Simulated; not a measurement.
# O6Sr6Si2P2, a composed functional: a self-consistent calculation at fixed positions

Program: an electronic-structure code (development build), plane waves with its own PAW datasets. The cell is a known structure type with other elements put in, then strained and with its atoms displaced. It was generated, and needn't be a real material.

## Input

Lengths are in Å, energies in eV and positions fractional. Keys for the starting density, mixing and convergence are left out.

```yaml
crystal:
  lattice:
    - [5.334903, 0.035308, -0.015479]
    - [-2.636874, 4.552973, 0.05183]
    - [-0.037398, 0.123003, 12.823577]
  atoms:
    - { symbol: O, position: [0.517919, 0.033412, 0.249749] }
    - { symbol: O, position: [0.487304, 0.519182, 0.751176] }
    - { symbol: O, position: [0.972091, 0.48836, 0.248192] }
    - { symbol: O, position: [0.485514, 0.971635, 0.752985] }
    - { symbol: O, position: [0.513171, 0.481642, 0.250923] }
    - { symbol: O, position: [0.033992, 0.517142, 0.750602] }
    - { symbol: Sr, position: [0.999419, 0.997911, 0.24911] }
    - { symbol: Sr, position: [6.6e-05, 0.993427, 0.751082] }
    - { symbol: Sr, position: [0.335547, 0.668212, 0.099194] }
    - { symbol: Sr, position: [0.673933, 0.33673, 0.597313] }
    - { symbol: Sr, position: [0.336132, 0.667964, 0.399554] }
    - { symbol: Sr, position: [0.664119, 0.329885, 0.89808] }
    - { symbol: Si, position: [0.334557, 0.665202, 0.748901] }
    - { symbol: Si, position: [0.668932, 0.339412, 0.250784] }
    - { symbol: P, position: [0.998039, 0.001221, 0.001089] }
    - { symbol: P, position: [0.003201, 0.998636, 0.498879] }
kpoints:
  mp_grid: { grid: [4, 4, 2], shift: [0.0, 0.5, 0.5] }
magnetization:
  spin_polarized: false
scf:
  occupations: { method: fermi_dirac }
  lower_state_search: "off"
hamiltonian:
  pseudopotentials: { kind: paw }
  xc: { exchange: pbe, correlation: pbe }
total_charge: 1
basis:
  ecutwfc: 420
```

## Result

- Free energy: -27472.1074 eV per cell, -1717.0067 eV per atom (its zero depends on the PAW datasets)
- Energy extrapolated to zero smearing: -27472.0337 eV per cell
- Valence electrons: 113
- k-points at the start of the run: 16
- Spin: not polarised

Electrons near each atom are the smooth valence density's integral over a sphere (radii in Å: O 0.95, Sr 1.40, Si 1.40, P 1.39). The spheres may overlap, only waves up to 11 Å⁻¹ are summed, and the values aren't ionic charges.

| Atom | Electrons |
|---|---|
| O 1 | 6.03 |
| O 2 | 6.06 |
| O 3 | 6.02 |
| O 4 | 6.02 |
| O 5 | 6.06 |
| O 6 | 6.03 |
| Sr 7 | 8.08 |
| Sr 8 | 8.07 |
| Sr 9 | 8.02 |
| Sr 10 | 8.01 |
| Sr 11 | 8.03 |
| Sr 12 | 8.03 |
| Si 13 | 10.21 |
| Si 14 | 10.18 |
| P 15 | 4.29 |
| P 16 | 4.28 |

Long-wave Fourier components of the smooth valence density, as its integral over the cell times exp(-iG·r), in electrons:

| h k l | d, Å | Re | Im |
|---|---|---|---|
| 0 0 1 | 12.822 | 0.17 | -0.09 |
| 0 0 2 | 6.411 | -37.5 | 0.46 |
| 1 0 0 | 4.634 | -6.04 | 0.14 |
| 1 -1 0 | 4.580 | -6.09 | -0.25 |
| 0 1 0 | 4.570 | -5.99 | 0.52 |
| 1 0 1 | 4.365 | -5.91 | -0.11 |
| 1 0 -1 | 4.352 | 5.59 | -0.24 |
| 1 -1 -1 | 4.334 | -5.69 | 0.43 |
| 0 1 1 | 4.331 | 5.77 | -0.04 |
| 1 -1 1 | 4.293 | 5.72 | 0.02 |
| 0 1 -1 | 4.278 | -5.00 | -0.03 |
| 0 0 3 | 4.274 | -1.15 | -0.12 |
| 1 0 2 | 3.764 | 2.34 | -0.66 |
| 0 1 2 | 3.756 | 2.49 | -0.12 |

This state isn't known to be the ground state.
